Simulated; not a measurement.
# P2Rh2Y, r2SCAN: a self-consistent calculation at fixed positions

Program: an electronic-structure code (development build), plane waves with its own PAW datasets. The cell is a known structure type with other elements put in, then strained and with its atoms displaced. It was generated, and needn't be a real material.

## Input

Lengths are in Å, energies in eV and positions fractional. Keys for the starting density, mixing and convergence are left out.

```yaml
crystal:
  lattice:
    - [0.111586, 3.960629, 0.098192]
    - [4.010234, 0.111586, -0.034197]
    - [2.102258, 1.917381, -4.786096]
  atoms:
    - { symbol: P, position: [0.381058, 0.36475, 0.23975] }
    - { symbol: P, position: [0.614679, 0.627949, 0.745449] }
    - { symbol: Rh, position: [0.738182, 0.255177, 0.497199] }
    - { symbol: Rh, position: [0.236907, 0.746519, 0.502596] }
    - { symbol: "Y", position: [0.008197, 0.98515, 0.99772] }
kpoints:
  mp_grid: { grid: [5, 5, 4], shift: [0.0, 0.0, 0.5] }
magnetization:
  spin_polarized: false
scf:
  occupations: { method: fermi_dirac }
  lower_state_search: "off"
hamiltonian:
  pseudopotentials: { kind: paw }
  xc: r2scan
basis:
  ecutwfc: 500
```

## Result

- Free energy: -18214.2032 eV per cell, -3642.8406 eV per atom (its zero depends on the PAW datasets)
- Energy extrapolated to zero smearing: -18214.1555 eV per cell
- Valence electrons: 55
- k-points at the start of the run: 50
- Spin: not polarised

Electrons near each atom are the smooth valence density's integral over a sphere (radii in Å: P 1.39, Rh 1.40, Y 1.40). The spheres may overlap, only waves up to 11 Å⁻¹ are summed, and the values aren't ionic charges.

| Atom | Electrons |
|---|---|
| P 1 | 5.22 |
| P 2 | 5.31 |
| Rh 3 | 16.83 |
| Rh 4 | 16.83 |
| Y 5 | 8.92 |

Long-wave Fourier components of the smooth valence density, as its integral over the cell times exp(-iG·r), in electrons:

| h k l | d, Å | Re | Im |
|---|---|---|---|
| 0 0 1 | 4.813 | -20.1 | 0.10 |
| 0 1 1 | 3.723 | 2.90 | 0.45 |
| 1 0 0 | 3.722 | 2.79 | -0.40 |
| 0 1 0 | 3.673 | 2.31 | 0.53 |
| 1 0 1 | 3.593 | 3.30 | -0.42 |
| 1 1 1 | 2.896 | -12.6 | -0.99 |
| 1 -1 0 | 2.737 | -12.4 | -2.38 |
| 1 0 -1 | 2.555 | 5.37 | -0.36 |
| 0 1 2 | 2.528 | 5.72 | 0.68 |
| 1 1 0 | 2.507 | 22.2 | 1.49 |
| 0 1 -1 | 2.481 | 6.33 | 0.27 |
| 1 1 2 | 2.457 | 21.7 | 1.59 |
| 1 0 2 | 2.432 | 4.74 | 0.02 |
| 1 -1 -1 | 2.429 | 21.5 | 0.83 |

This state isn't known to be the ground state.
